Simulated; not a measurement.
# TmP2Ti2, a composed functional: a self-consistent calculation at fixed positions

Program: an electronic-structure code (development build), plane waves with its own PAW datasets. The cell is a known structure type with other elements put in, at an estimated volume. It was generated, and needn't be a real material.

## Input

Lengths are in Å, energies in eV and positions fractional. Keys for the starting density, mixing and convergence are left out.

```yaml
crystal:
  lattice:
    - [2.00765393, 3.47735466, 0.0]
    - [-2.00765393, 3.47735466, 0.0]
    - [0.0, 0.0, 6.81720371]
  atoms:
    - { symbol: Tm, position: [0.0, 0.0, 0.0], spin: -2.0 }
    - { symbol: P, position: [0.3333, 0.3334, 0.26], spin: 0.0 }
    - { symbol: P, position: [0.6667, 0.6666, 0.74], spin: 0.0 }
    - { symbol: Ti, position: [0.3333, 0.3334, 0.62], spin: 1.0 }
    - { symbol: Ti, position: [0.6667, 0.6666, 0.38], spin: 1.0 }
kpoints:
  mp_grid: { grid: [5, 5, 3], shift: [0.0, 0.0, 0.5] }
magnetization:
  spin_polarized: true
scf:
  occupations: { method: fermi_dirac }
hamiltonian:
  pseudopotentials: { kind: paw }
  xc:
    exchange: { pbe: { weight: 1.0, kappa: 0.883, mu: 0.2465 } }
    correlation: { pbe: 1.0 }
basis:
  ecutwfc: 420
```

## Result

- Free energy: -19493.3202 eV per cell, -3898.6640 eV per atom (its zero depends on the PAW datasets)
- Energy extrapolated to zero smearing: -19493.1476 eV per cell
- Valence electrons: 57
- k-points at the start of the run: 24
- Spin: collinear
- Total spin moment of the cell: about -1.8 μB

Electrons near each atom are the smooth valence density's integral over a sphere (radii in Å: Tm 1.40, P 1.39, Ti 1.40). The spheres may overlap, only waves up to 11 Å⁻¹ are summed, and the values aren't ionic charges. The spin moments are the program's own, from other spheres that don't overlap.

| Atom | Electrons | Spin moment, μB |
|---|---|---|
| Tm 1 | 20.79 | -1.41 |
| P 2 | 4.84 | 0.00 |
| P 3 | 4.84 | 0.00 |
| Ti 4 | 11.11 | -0.15 |
| Ti 5 | 11.11 | -0.15 |

Long-wave Fourier components of the smooth valence density, as its integral over the cell times exp(-iG·r), in electrons:

| h k l | d, Å | Re | Im |
|---|---|---|---|
| 0 0 1 | 6.817 | 4.80 | 0.00 |
| 0 1 0 | 3.477 | 6.41 | 0.00 |
| 1 0 0 | 3.477 | 6.43 | 0.00 |
| 1 1 0 | 3.477 | 6.43 | 0.00 |
| 0 0 2 | 3.409 | 13.3 | 0.00 |
| 0 1 1 | 3.098 | 27.1 | 0.00 |
| 0 1 -1 | 3.098 | 16.2 | 0.00 |
| 1 0 1 | 3.098 | 27.1 | 0.00 |
| 1 0 -1 | 3.098 | 16.1 | 0.00 |
| 1 1 1 | 3.098 | 16.1 | 0.00 |
| 1 1 -1 | 3.098 | 27.1 | 0.00 |
| 0 1 2 | 2.434 | 4.17 | 0.00 |
| 0 1 -2 | 2.434 | 24.5 | 0.00 |
| 1 0 2 | 2.434 | 4.16 | 0.00 |

This state isn't known to be the ground state. An open f shell has many self-consistent states, and a run often ends in a higher one.
